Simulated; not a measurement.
# SnNiS, r2SCAN: a self-consistent calculation at fixed positions

Program: an electronic-structure code (development build), plane waves with its own PAW datasets. The cell is a known structure type with other elements put in, then strained and with its atoms displaced. It was generated, and needn't be a real material.

## Input

Lengths are in Å, energies in eV and positions fractional. Keys for the starting density, mixing and convergence are left out.

```yaml
crystal:
  lattice:
    - [0.10523, 3.157983, 3.085929]
    - [3.125966, 0.081929, 3.109229]
    - [3.225474, 3.280791, -0.017579]
  atoms:
    - { symbol: Sn, position: [0.038397, 0.989534, 0.962966] }
    - { symbol: Ni, position: [0.25792, 0.249646, 0.284203] }
    - { symbol: S, position: [0.465665, 0.488051, 0.586559] }
kpoints:
  mp_grid: { grid: [5, 5, 5], shift: [0.0, 0.0, 0.0] }
magnetization:
  spin_polarized: false
scf:
  occupations: { method: fermi_dirac }
  lower_state_search: "off"
hamiltonian:
  pseudopotentials: { kind: paw }
  xc: r2scan
basis:
  ecutwfc: 500
```

## Result

- Free energy: -12789.3874 eV per cell, -4263.1291 eV per atom (its zero depends on the PAW datasets)
- Energy extrapolated to zero smearing: -12789.3676 eV per cell
- Valence electrons: 38
- k-points at the start of the run: 63
- Spin: not polarised

Electrons near each atom are the smooth valence density's integral over a sphere (radii in Å: Sn 1.40, Ni 1.38, S 1.32). The spheres may overlap, only waves up to 11 Å⁻¹ are summed, and the values aren't ionic charges.

| Atom | Electrons |
|---|---|
| Sn 1 | 12.17 |
| Ni 2 | 17.45 |
| S 3 | 5.15 |

Long-wave Fourier components of the smooth valence density, as its integral over the cell times exp(-iG·r), in electrons:

| h k l | d, Å | Re | Im |
|---|---|---|---|
| 0 0 1 | 3.711 | 3.06 | -10.6 |
| 1 1 1 | 3.683 | 10.0 | 15.7 |
| 0 1 0 | 3.559 | 5.95 | -14.3 |
| 1 0 0 | 3.524 | 5.01 | -17.5 |
| 1 0 1 | 3.173 | -2.33 | 2.68 |
| 0 1 1 | 3.118 | -3.09 | 4.12 |
| 1 1 0 | 3.106 | -2.98 | 0.03 |
| 1 1 2 | 2.300 | 17.3 | -4.60 |
| 0 1 -1 | 2.234 | 18.1 | 2.19 |
| 2 1 1 | 2.205 | 17.9 | -4.64 |
| 1 2 1 | 2.203 | 18.0 | -2.42 |
| 1 0 -1 | 2.198 | 17.2 | -0.03 |
| 1 -1 0 | 2.155 | 17.7 | -2.17 |
| 1 0 2 | 1.949 | 9.23 | 10.8 |

This state isn't known to be the ground state.
